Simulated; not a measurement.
# NaZn4As3, PBE with spin-orbit coupling: a self-consistent calculation at fixed positions

Program: an electronic-structure code (development build), plane waves with its own PAW datasets. The cell is a known structure type with other elements put in, at an estimated volume, with no exact symmetry. It was generated, and needn't be a real material.

## Input

Lengths are in Å, energies in eV and positions fractional. Keys for the starting density, mixing and convergence are left out.

```yaml
crystal:
  lattice:
    - [2.04968188, 3.71596416, -0.04941613]
    - [-2.09742817, 3.74353024, -0.08107104]
    - [0.09907589, -2.6844134, 11.70152249]
  atoms:
    - { symbol: Na, position: [0.502125, 0.503236, 0.499294] }
    - { symbol: Zn, position: [0.095904, 0.097005, 0.278908] }
    - { symbol: Zn, position: [0.918979, 0.900119, 0.724241] }
    - { symbol: Zn, position: [0.296926, 0.302975, 0.899797] }
    - { symbol: Zn, position: [0.704731, 0.687094, 0.097503] }
    - { symbol: As, position: [0.224657, 0.213685, 0.676936] }
    - { symbol: As, position: [0.771602, 0.783511, 0.321343] }
    - { symbol: As, position: [0.997814, 0.984807, 0.003778] }
kpoints:
  mp_grid: { grid: [5, 5, 2], shift: [0.0, 0.0, 0.5] }
magnetization:
  noncollinear: true
  spin_orbit: true
scf:
  occupations: { method: fermi_dirac }
hamiltonian:
  pseudopotentials: { kind: paw_fr }
  xc: pbe
basis:
  ecutwfc: 420
```

## Result

- Free energy: -29333.4013 eV per cell, -3666.6752 eV per atom (its zero depends on the PAW datasets)
- Energy extrapolated to zero smearing: -29333.3854 eV per cell
- Valence electrons: 102
- k-points at the start of the run: 25
- Spin: spinor wavefunctions, with every site's spin moment under 0.01 μB

Electrons near each atom are the smooth valence density's integral over a sphere (radii in Å: Na 1.40, Zn 1.40, As 1.40). The spheres may overlap, only waves up to 11 Å⁻¹ are summed, and the values aren't ionic charges.

| Atom | Electrons |
|---|---|
| Na 1 | 8.19 |
| Zn 2 | 11.23 |
| Zn 3 | 11.21 |
| Zn 4 | 11.06 |
| Zn 5 | 11.08 |
| As 6 | 14.14 |
| As 7 | 14.16 |
| As 8 | 14.06 |

Long-wave Fourier components of the smooth valence density, as its integral over the cell times exp(-iG·r), in electrons:

| h k l | d, Å | Re | Im |
|---|---|---|---|
| 0 0 1 | 11.652 | 8.02 | -0.26 |
| 0 0 2 | 5.826 | -8.41 | -0.22 |
| 0 0 3 | 3.884 | 31.1 | -0.98 |
| 1 1 -1 | 3.720 | 16.4 | 1.29 |
| 1 1 0 | 3.621 | -10.3 | -0.09 |
| 0 1 0 | 3.613 | 17.4 | 1.21 |
| 0 1 -1 | 3.588 | -11.0 | 0.89 |
| 1 0 0 | 3.584 | 17.7 | -0.40 |
| 1 0 -1 | 3.533 | -10.6 | 0.10 |
| 1 1 -2 | 3.472 | 30.4 | 1.88 |
| 0 1 1 | 3.328 | 26.3 | 1.09 |
| 1 0 1 | 3.327 | 29.3 | 0.82 |
| 0 1 -2 | 3.271 | -17.2 | 0.96 |
| 1 1 1 | 3.244 | -15.3 | 1.73 |

This state isn't known to be the ground state.
